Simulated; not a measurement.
# Li4Mn2O4, r2SCAN: a self-consistent calculation at fixed positions

Program: an electronic-structure code (development build), plane waves with its own PAW datasets. The cell is a known structure type with other elements put in, at an estimated volume. It was generated, and needn't be a real material.

## Input

Lengths are in Å, energies in eV and positions fractional. Keys for the starting density, mixing and convergence are left out.

```yaml
crystal:
  lattice:
    - [3.6244542, 2.83672064, 0.0]
    - [5.43668179, 1.41835983, -4.65017743]
    - [1.81222759, 4.25508047, -4.65017743]
  atoms:
    - { symbol: Li, position: [0.3238, 0.4631, 0.9631] }
    - { symbol: Li, position: [0.8238, 0.9631, 0.4631] }
    - { symbol: Li, position: [0.1762, 0.0369, 0.5369] }
    - { symbol: Li, position: [0.6762, 0.5369, 0.0369] }
    - { symbol: Mn, position: [0.25, 0.25, 0.75] }
    - { symbol: Mn, position: [0.75, 0.75, 0.25] }
    - { symbol: O, position: [0.2154, 0.1423, 0.1423] }
    - { symbol: O, position: [0.7154, 0.6423, 0.6423] }
    - { symbol: O, position: [0.2846, 0.3577, 0.3577] }
    - { symbol: O, position: [0.7846, 0.8577, 0.8577] }
kpoints:
  mp_grid: { grid: [6, 5, 5], shift: [0.0, 0.5, 0.0] }
magnetization:
  spin_polarized: true
scf:
  occupations: { method: fermi_dirac }
hamiltonian:
  pseudopotentials: { kind: paw }
  xc: r2scan
total_charge: 1
basis:
  ecutwfc: 500
```

## Result

- Free energy: -10920.7938 eV per cell, -1092.0794 eV per atom (its zero depends on the PAW datasets)
- Energy extrapolated to zero smearing: -10920.7821 eV per cell
- Valence electrons: 65
- k-points at the start of the run: 76
- Spin: collinear
- Total spin moment of the cell: about 7.0 μB

Electrons near each atom are the smooth valence density's integral over a sphere (radii in Å: Li 1.40, Mn 1.40, O 0.95). The spheres may overlap, only waves up to 11 Å⁻¹ are summed, and the values aren't ionic charges. The spin moments are the program's own, from other spheres that don't overlap.

| Atom | Electrons | Spin moment, μB |
|---|---|---|
| Li 1 | 3.89 | 0.00 |
| Li 2 | 3.89 | 0.00 |
| Li 3 | 3.89 | 0.00 |
| Li 4 | 3.89 | 0.00 |
| Mn 5 | 14.86 | 2.98 |
| Mn 6 | 14.86 | 2.98 |
| O 7 | 5.76 | 0.03 |
| O 8 | 5.76 | 0.03 |
| O 9 | 5.76 | 0.03 |
| O 10 | 5.76 | 0.03 |

Long-wave Fourier components of the smooth valence density, as its integral over the cell times exp(-iG·r), in electrons:

| h k l | d, Å | Re | Im |
|---|---|---|---|
| 0 1 1 | 4.650 | 11.9 | 0.00 |
| 1 1 0 | 3.377 | -32.1 | 0.00 |
| 1 2 1 | 3.377 | -32.1 | 0.00 |
| 1 0 1 | 2.713 | 7.04 | 0.00 |
| 1 1 2 | 2.713 | 7.04 | 0.00 |
| 1 0 -1 | 2.356 | -8.19 | 0.00 |
| 1 3 2 | 2.356 | -8.19 | 0.00 |
| 0 2 2 | 2.325 | 8.07 | 0.00 |
| 0 1 -1 | 2.234 | -9.08 | 0.00 |
| 2 2 2 | 2.234 | -9.08 | 0.00 |
| 1 2 3 | 2.093 | 31.5 | 0.00 |
| 1 -1 0 | 2.093 | 31.5 | 0.00 |
| 0 0 2 | 2.014 | -12.3 | 0.00 |
| 0 2 0 | 2.014 | -12.3 | 0.00 |

This state isn't known to be the ground state.
